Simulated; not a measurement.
# K2Mg2F8, r2SCAN: a self-consistent calculation at fixed positions

Program: an electronic-structure code (development build), plane waves with its own PAW datasets. The cell is a known structure type with other elements put in, at an estimated volume. It was generated, and needn't be a real material.

## Input

Lengths are in Å, energies in eV and positions fractional. Keys for the starting density, mixing and convergence are left out.

```yaml
crystal:
  lattice:
    - [4.116533, 0.0, 0.0]
    - [2.058267, -7.236138, 0.0]
    - [0.0, 0.0, -5.808657]
  atoms:
    - { symbol: K, position: [0.85167, 0.29666, 0.4627] }
    - { symbol: K, position: [0.14833, 0.70334, 0.9627] }
    - { symbol: Mg, position: [0.41436, 0.17128, 0.0] }
    - { symbol: Mg, position: [0.58564, 0.82872, 0.5] }
    - { symbol: F, position: [0.30405, 0.3919, 0.195] }
    - { symbol: F, position: [0.69595, 0.6081, 0.695] }
    - { symbol: F, position: [0.33456, 0.33088, 0.7332] }
    - { symbol: F, position: [0.66544, 0.66912, 0.2332] }
    - { symbol: F, position: [0.47498, 0.05004, 0.31] }
    - { symbol: F, position: [0.52502, 0.94996, 0.81] }
    - { symbol: F, position: [0.9213, 0.1574, 0.0083] }
    - { symbol: F, position: [0.0787, 0.8426, 0.5083] }
kpoints:
  mp_grid: { grid: [5, 3, 3], shift: [0.0, 0.0, 0.5] }
magnetization:
  spin_polarized: false
scf:
  occupations: { method: fermi_dirac, width: 0.0131 }
  lower_state_search: "off"
hamiltonian:
  pseudopotentials: { kind: paw }
  xc: r2scan
basis:
  ecutwfc: 500
```

## Result

- Free energy: -13425.9026 eV per cell, -1118.8252 eV per atom (its zero depends on the PAW datasets)
- Energy extrapolated to zero smearing: -13425.8924 eV per cell
- Valence electrons: 94
- k-points at the start of the run: 16
- Spin: not polarised

Electrons near each atom are the smooth valence density's integral over a sphere (radii in Å: K 1.40, Mg 1.40, F 0.96). The spheres may overlap, only waves up to 11 Å⁻¹ are summed, and the values aren't ionic charges.

| Atom | Electrons |
|---|---|
| K 1 | 7.85 |
| K 2 | 7.85 |
| Mg 3 | 9.89 |
| Mg 4 | 9.89 |
| F 5 | 6.62 |
| F 6 | 6.62 |
| F 7 | 6.63 |
| F 8 | 6.63 |
| F 9 | 6.71 |
| F 10 | 6.71 |
| F 11 | 6.67 |
| F 12 | 6.67 |

Long-wave Fourier components of the smooth valence density, as its integral over the cell times exp(-iG·r), in electrons:

| h k l | d, Å | Re | Im |
|---|---|---|---|
| 0 1 0 | 7.236 | 7.21 | 0.00 |
| 0 1 1 | 4.530 | -3.65 | -12.6 |
| 0 1 -1 | 4.530 | 3.65 | -12.6 |
| 1 0 0 | 3.959 | -17.7 | 0.00 |
| 1 1 0 | 3.959 | -17.7 | 0.00 |
| 0 2 0 | 3.618 | -16.9 | 0.00 |
| 1 0 1 | 3.272 | 0.31 | -12.5 |
| 1 0 -1 | 3.272 | -0.31 | -12.5 |
| 1 1 1 | 3.272 | -0.31 | 12.5 |
| 1 1 -1 | 3.272 | 0.31 | 12.5 |
| 1 2 0 | 3.131 | 2.46 | 0.00 |
| 1 -1 0 | 3.131 | 2.46 | 0.00 |
| 0 2 1 | 3.071 | -4.53 | -22.6 |
| 0 2 -1 | 3.071 | 4.53 | -22.6 |

This state isn't known to be the ground state.
